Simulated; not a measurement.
# InSbTeSe2, HSE06: a self-consistent calculation at fixed positions

Program: an electronic-structure code (development build), plane waves with its own PAW datasets. The cell is a crystal's, with a point defect. It was generated, and needn't be a real material.

## Input

Lengths are in Å, energies in eV and positions fractional. Keys for the starting density, mixing and convergence are left out.

```yaml
crystal:
  lattice:
    - [2.08329, 3.634243, -0.000384]
    - [-2.10117, 3.644566, 0.003377]
    - [-0.003032, -2.422137, 10.007477]
  atoms:
    - { symbol: In, position: [0.346373, 0.393182, 0.162603] }
    - { symbol: Sb, position: [0.596517, 0.576506, 0.801512] }
    - { symbol: Te, position: [0.232688, 0.191431, 0.626279] }
    - { symbol: Se, position: [0.807265, 0.787064, 0.345518] }
    - { symbol: Se, position: [0.033768, 0.976185, 0.995666] }
kpoints:
  mp_grid: { grid: [3, 3, 1], shift: [0, 0, 0] }
magnetization:
  spin_polarized: false
scf:
  occupations: { method: fermi_dirac }
hamiltonian:
  pseudopotentials: { kind: paw }
  xc: hse06
basis:
  ecutwfc: 420
```

## Result

The hybrid ran on the mesh above. Its free energy and density were then corrected to a 5×5×2 mesh, by adding the change that a PBE run showed between the two meshes.

- Free energy: -30016.8455 eV per cell, -6003.3691 eV per atom (its zero depends on the PAW datasets)
- Valence electrons: 76
- k-points at the start of the run: 5
- Spin: not polarised

Electrons near each atom are the smooth valence density's integral over a sphere (radii in Å: In 1.40, Sb 1.40, Te 1.40, Se 1.40). The spheres may overlap, only waves up to 11 Å⁻¹ are summed, and the values aren't ionic charges.

| Atom | Electrons |
|---|---|
| In 1 | 11.15 |
| Sb 2 | 12.87 |
| Te 3 | 14.00 |
| Se 4 | 14.81 |
| Se 5 | 14.97 |

Long-wave Fourier components of the smooth valence density, as its integral over the cell times exp(-iG·r), in electrons:

| h k l | d, Å | Re | Im |
|---|---|---|---|
| 0 0 1 | 10.008 | 6.89 | 1.36 |
| 0 0 2 | 5.004 | -5.73 | -1.11 |
| 1 1 -1 | 3.613 | 0.72 | -6.11 |
| 0 1 0 | 3.610 | 2.97 | 2.82 |
| 1 0 0 | 3.594 | 4.09 | -3.26 |
| 1 1 0 | 3.538 | -3.40 | 0.70 |
| 0 1 -1 | 3.532 | -6.46 | 2.79 |
| 1 0 -1 | 3.520 | -2.12 | 2.65 |
| 0 0 3 | 3.336 | 14.3 | -0.67 |
| 0 1 1 | 3.274 | 8.91 | -1.07 |
| 1 1 -2 | 3.274 | 10.2 | -3.79 |
| 1 0 1 | 3.259 | 8.67 | -8.90 |
| 1 1 1 | 3.114 | 45.8 | 6.56 |
| 0 1 -2 | 3.107 | 45.1 | -3.31 |

This state isn't known to be the ground state.
